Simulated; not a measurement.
# Pd2Cl4, a composed functional: a self-consistent calculation at fixed positions

Program: an electronic-structure code (development build), plane waves with its own PAW datasets. The cell is strained, with displaced atoms. It was generated, and needn't be a real material.

## Input

Lengths are in Å, energies in eV and positions fractional. Keys for the starting density, mixing and convergence are left out.

```yaml
crystal:
  lattice:
    - [3.683772, 0.048276, -0.076494]
    - [0.042321, 3.281925, -0.011969]
    - [-0.220847, -0.039417, 11.211284]
  atoms:
    - { symbol: Pd, position: [0.983553, 0.48358, 0.005112] }
    - { symbol: Pd, position: [0.500945, 0.014164, 0.497827] }
    - { symbol: Cl, position: [0.17881, 0.001303, 0.134853] }
    - { symbol: Cl, position: [0.338874, 0.497207, 0.630658] }
    - { symbol: Cl, position: [0.662487, 0.505638, 0.37606] }
    - { symbol: Cl, position: [0.817214, 0.006955, 0.857829] }
kpoints:
  mp_grid: { grid: [5, 6, 2], shift: [0.0, 0.0, 0.5] }
magnetization:
  spin_polarized: false
scf:
  occupations: { method: fermi_dirac }
  lower_state_search: "off"
hamiltonian:
  pseudopotentials: { kind: paw }
  xc: { exchange: pbe, correlation: pbe }
basis:
  ecutwfc: 420
```

## Result

- Free energy: -18266.0633 eV per cell, -3044.3439 eV per atom (its zero depends on the PAW datasets)
- Energy extrapolated to zero smearing: -18266.0594 eV per cell
- Valence electrons: 64
- k-points at the start of the run: 30
- Spin: not polarised

Electrons near each atom are the smooth valence density's integral over a sphere (radii in Å: Pd 1.40, Cl 1.28). The spheres may overlap, only waves up to 11 Å⁻¹ are summed, and the values aren't ionic charges.

| Atom | Electrons |
|---|---|
| Pd 1 | 17.34 |
| Pd 2 | 17.55 |
| Cl 3 | 6.28 |
| Cl 4 | 6.27 |
| Cl 5 | 6.36 |
| Cl 6 | 6.19 |

Long-wave Fourier components of the smooth valence density, as its integral over the cell times exp(-iG·r), in electrons:

| h k l | d, Å | Re | Im |
|---|---|---|---|
| 0 0 1 | 11.204 | -0.69 | -0.38 |
| 0 0 2 | 5.602 | 29.0 | -0.64 |
| 0 0 3 | 3.735 | -1.19 | -2.76 |
| 1 0 0 | 3.681 | -0.97 | 1.50 |
| 1 0 -1 | 3.539 | 31.7 | 1.37 |
| 1 0 1 | 3.456 | 29.9 | 0.67 |
| 0 1 0 | 3.281 | 0.01 | -2.54 |
| 0 1 -1 | 3.154 | -14.2 | -0.57 |
| 0 1 1 | 3.143 | -13.8 | -0.12 |
| 1 0 -2 | 3.135 | 11.9 | 2.43 |
| 1 0 2 | 3.021 | -12.3 | 0.06 |
| 0 1 -2 | 2.839 | -0.75 | -3.06 |
| 0 1 2 | 2.823 | -0.95 | -1.12 |
| 0 0 4 | 2.801 | 9.74 | -0.84 |

This state isn't known to be the ground state.
